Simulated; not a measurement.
# PrBi, r2SCAN: a self-consistent calculation at fixed positions

Program: an electronic-structure code (development build), plane waves with its own PAW datasets. The cell is a known structure type with other elements put in, then strained and with its atoms displaced. It was generated, and needn't be a real material.

## Input

Lengths are in Å, energies in eV and positions fractional. Keys for the starting density, mixing and convergence are left out.

```yaml
crystal:
  lattice:
    - [0.011241, 3.2333, 3.227372]
    - [3.273501, -0.01256, 3.251172]
    - [3.320634, 3.304234, -0.059693]
  atoms:
    - { symbol: Pr, position: [0.959545, 0.031168, 0.003838] }
    - { symbol: Bi, position: [0.400485, 0.533203, 0.549028] }
kpoints:
  mp_grid: { grid: [5, 5, 5], shift: [0.5, 0.5, 0.5] }
magnetization:
  spin_polarized: false
scf:
  occupations: { method: fermi_dirac, width: 0.0277 }
  lower_state_search: standard
hamiltonian:
  pseudopotentials: { kind: paw }
  xc: r2scan
basis:
  ecutwfc: 500
```

## Result

- Free energy: -19360.2784 eV per cell, -9680.1392 eV per atom (its zero depends on the PAW datasets)
- Energy extrapolated to zero smearing: -19360.2586 eV per cell
- Valence electrons: 28
- k-points at the start of the run: 63
- Spin: not polarised

Electrons near each atom are the smooth valence density's integral over a sphere (radii in Å: Pr 1.40, Bi 1.40). The spheres may overlap, only waves up to 11 Å⁻¹ are summed, and the values aren't ionic charges.

| Atom | Electrons |
|---|---|
| Pr 1 | 10.34 |
| Bi 2 | 13.08 |

Long-wave Fourier components of the smooth valence density, as the integral over the cell of the density times exp(-iG·r), in electrons:

| h k l | d, Å | Re | Im |
|---|---|---|---|
| 0 0 1 | 3.854 | -2.13 | 2.88 |
| 0 1 0 | 3.781 | -2.51 | 0.62 |
| 1 1 1 | 3.761 | -2.52 | -0.82 |
| 1 0 0 | 3.744 | -0.94 | -3.95 |
| 0 1 1 | 3.291 | 13.7 | -5.69 |
| 1 0 1 | 3.274 | 14.3 | 4.13 |
| 1 1 0 | 3.268 | 14.1 | 3.88 |
| 0 1 -1 | 2.343 | 9.25 | -0.07 |
| 1 1 2 | 2.342 | 9.22 | -1.08 |
| 1 0 -1 | 2.331 | 6.85 | 5.50 |
| 1 2 1 | 2.307 | 9.00 | -1.12 |
| 1 -1 0 | 2.301 | 6.90 | 5.61 |
| 2 1 1 | 2.284 | 7.38 | 4.62 |
| 0 1 2 | 2.002 | -0.47 | 2.55 |

This state isn't known to be the ground state. Spin polarisation was switched off, and a magnetic state may lie much lower.
